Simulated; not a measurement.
# Ti3Tm2Si2, PBE +U: a self-consistent calculation at fixed positions

Program: an electronic-structure code (development build), plane waves with its own PAW datasets. The cell is a known structure type with other elements put in, at an estimated volume. It was generated, and needn't be a real material.

## Input

Lengths are in Å, energies in eV and positions fractional. Keys for the starting density, mixing and convergence are left out.

```yaml
crystal:
  lattice:
    - [0.0, 4.00962407, 0.0]
    - [5.02528393, -2.00481203, 0.0]
    - [1.18983346, 0.0, -6.44616485]
  atoms:
    - { symbol: Ti, position: [0.0, 0.0, 0.0], spin: 1.0 }
    - { symbol: Tm, position: [0.61933, 0.23866, 0.67687], spin: 2.0 }
    - { symbol: Tm, position: [0.38067, 0.76134, 0.32313], spin: 2.0 }
    - { symbol: Ti, position: [0.3051, 0.6102, 0.8669], spin: 1.0 }
    - { symbol: Ti, position: [0.6949, 0.3898, 0.1331], spin: 1.0 }
    - { symbol: Si, position: [0.0943, 0.1886, 0.3613] }
    - { symbol: Si, position: [0.9057, 0.8114, 0.6387] }
kpoints:
  mp_grid: { grid: [5, 4, 3], shift: [0.5, 0.0, 0.5] }
magnetization:
  spin_polarized: true
scf:
  occupations: { method: fermi_dirac }
hamiltonian:
  pseudopotentials: { kind: paw }
  xc: pbe
  hubbard:
    projectors: all-electron-ortho-atomic
    sites:
      - { species: Ti, l: d, u_eff: 1.52 }
      - { species: Tm, l: f, u_eff: 6.04 }
basis:
  ecutwfc: 420
```

## Result

- Free energy: -34589.2397 eV per cell, -4941.3200 eV per atom (its zero depends on the PAW datasets)
- Energy extrapolated to zero smearing: -34589.1191 eV per cell
- Valence electrons: 90
- k-points at the start of the run: 31
- Spin: collinear
- Total spin moment of the cell: about 4.5 μB

Electrons near each atom are the smooth valence density's integral over a sphere (radii in Å: Ti 1.40, Tm 1.40, Si 1.40). The spheres may overlap, only waves up to 11 Å⁻¹ are summed, and the values aren't ionic charges. The spin moments are the program's own, from other spheres that don't overlap.

| Atom | Electrons | Spin moment, μB |
|---|---|---|
| Ti 1 | 10.88 | 0.88 |
| Tm 2 | 20.87 | 2.02 |
| Tm 3 | 20.87 | 2.02 |
| Ti 4 | 10.94 | -0.34 |
| Ti 5 | 10.94 | -0.34 |
| Si 6 | 3.63 | 0.00 |
| Si 7 | 3.63 | 0.00 |

Long-wave Fourier components of the smooth valence density, as its integral over the cell times exp(-iG·r), in electrons:

| h k l | d, Å | Re | Im |
|---|---|---|---|
| 0 0 1 | 6.446 | 2.42 | 0.00 |
| 0 1 0 | 4.942 | -0.55 | 0.00 |
| 0 1 1 | 4.319 | 18.8 | 0.00 |
| 1 0 0 | 3.716 | -19.8 | 0.00 |
| 1 -1 0 | 3.716 | -19.8 | 0.00 |
| 0 1 -1 | 3.618 | -22.7 | 0.00 |
| 1 -1 -1 | 3.318 | 3.00 | 0.00 |
| 1 0 1 | 3.318 | 3.01 | 0.00 |
| 0 0 2 | 3.223 | -14.0 | 0.00 |
| 1 0 -1 | 3.128 | 23.2 | 0.00 |
| 1 -1 1 | 3.128 | 23.2 | 0.00 |
| 0 1 2 | 2.956 | -24.8 | 0.00 |
| 1 1 0 | 2.546 | 34.3 | 0.00 |
| 1 -2 0 | 2.546 | 34.3 | 0.00 |

This state isn't known to be the ground state. An open f shell has many self-consistent states, and a run often ends in a higher one.
